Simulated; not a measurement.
# As6AgSe, r2SCAN: a self-consistent calculation at fixed positions

Program: an electronic-structure code (development build), plane waves with its own PAW datasets. The cell is a known structure type with other elements put in, at an estimated volume. It was generated, and needn't be a real material.

## Input

Lengths are in Å, energies in eV and positions fractional. Keys for the starting density, mixing and convergence are left out.

```yaml
crystal:
  lattice:
    - [6.138859, 0.0, 0.0]
    - [-2.983374, 5.431215, 0.0]
    - [0.081171, -3.239003, 5.800136]
  atoms:
    - { symbol: As, position: [0.2508, 0.8537, 0.7367] }
    - { symbol: As, position: [0.7492, 0.1463, 0.2633] }
    - { symbol: As, position: [0.5758, 0.4399, 0.7232] }
    - { symbol: As, position: [0.4242, 0.5601, 0.2768] }
    - { symbol: As, position: [0.8644, 0.1243, 0.7376] }
    - { symbol: As, position: [0.1356, 0.8757, 0.2624] }
    - { symbol: Ag, position: [0.0, 0.0, 0.0] }
    - { symbol: Se, position: [0.5, 0.0, 0.5] }
kpoints:
  mp_grid: { grid: [4, 4, 3], shift: [0.5, 0.0, 0.0] }
magnetization:
  spin_polarized: false
scf:
  occupations: { method: fermi_dirac, width: 0.0261 }
  lower_state_search: "off"
hamiltonian:
  pseudopotentials: { kind: paw }
  xc: r2scan
basis:
  ecutwfc: 500
```

## Result

- Free energy: -42259.2342 eV per cell, -5282.4043 eV per atom (its zero depends on the PAW datasets)
- Energy extrapolated to zero smearing: -42259.2245 eV per cell
- Valence electrons: 125
- k-points at the start of the run: 24
- Spin: not polarised

Electrons near each atom are the smooth valence density's integral over a sphere (radii in Å: As 1.40, Ag 1.40, Se 1.40). The spheres may overlap, only waves up to 11 Å⁻¹ are summed, and the values aren't ionic charges.

| Atom | Electrons |
|---|---|
| As 1 | 13.90 |
| As 2 | 13.90 |
| As 3 | 13.86 |
| As 4 | 13.86 |
| As 5 | 13.91 |
| As 6 | 13.91 |
| Ag 7 | 18.34 |
| Se 8 | 15.91 |

Long-wave Fourier components of the smooth valence density, as its integral over the cell times exp(-iG·r), in electrons:

| h k l | d, Å | Re | Im |
|---|---|---|---|
| 0 0 1 | 5.800 | -6.01 | 0.00 |
| 1 0 0 | 5.212 | -3.38 | 0.00 |
| 1 -1 0 | 5.094 | -2.59 | 0.00 |
| 0 1 -1 | 5.080 | -3.08 | 0.00 |
| 0 1 0 | 4.742 | 38.7 | 0.00 |
| 1 -1 1 | 4.506 | 36.2 | 0.00 |
| 1 0 -1 | 4.468 | 35.9 | 0.00 |
| 1 0 1 | 3.471 | 23.2 | 0.00 |
| 1 -1 -1 | 3.385 | 16.9 | 0.00 |
| 0 1 -2 | 3.289 | 17.9 | 0.00 |
| 1 1 -1 | 3.133 | 4.68 | 0.00 |
| 1 -2 1 | 3.094 | -10.0 | 0.00 |
| 2 -1 0 | 3.068 | -9.18 | 0.00 |
| 0 1 1 | 3.020 | 8.35 | 0.00 |

This state isn't known to be the ground state.
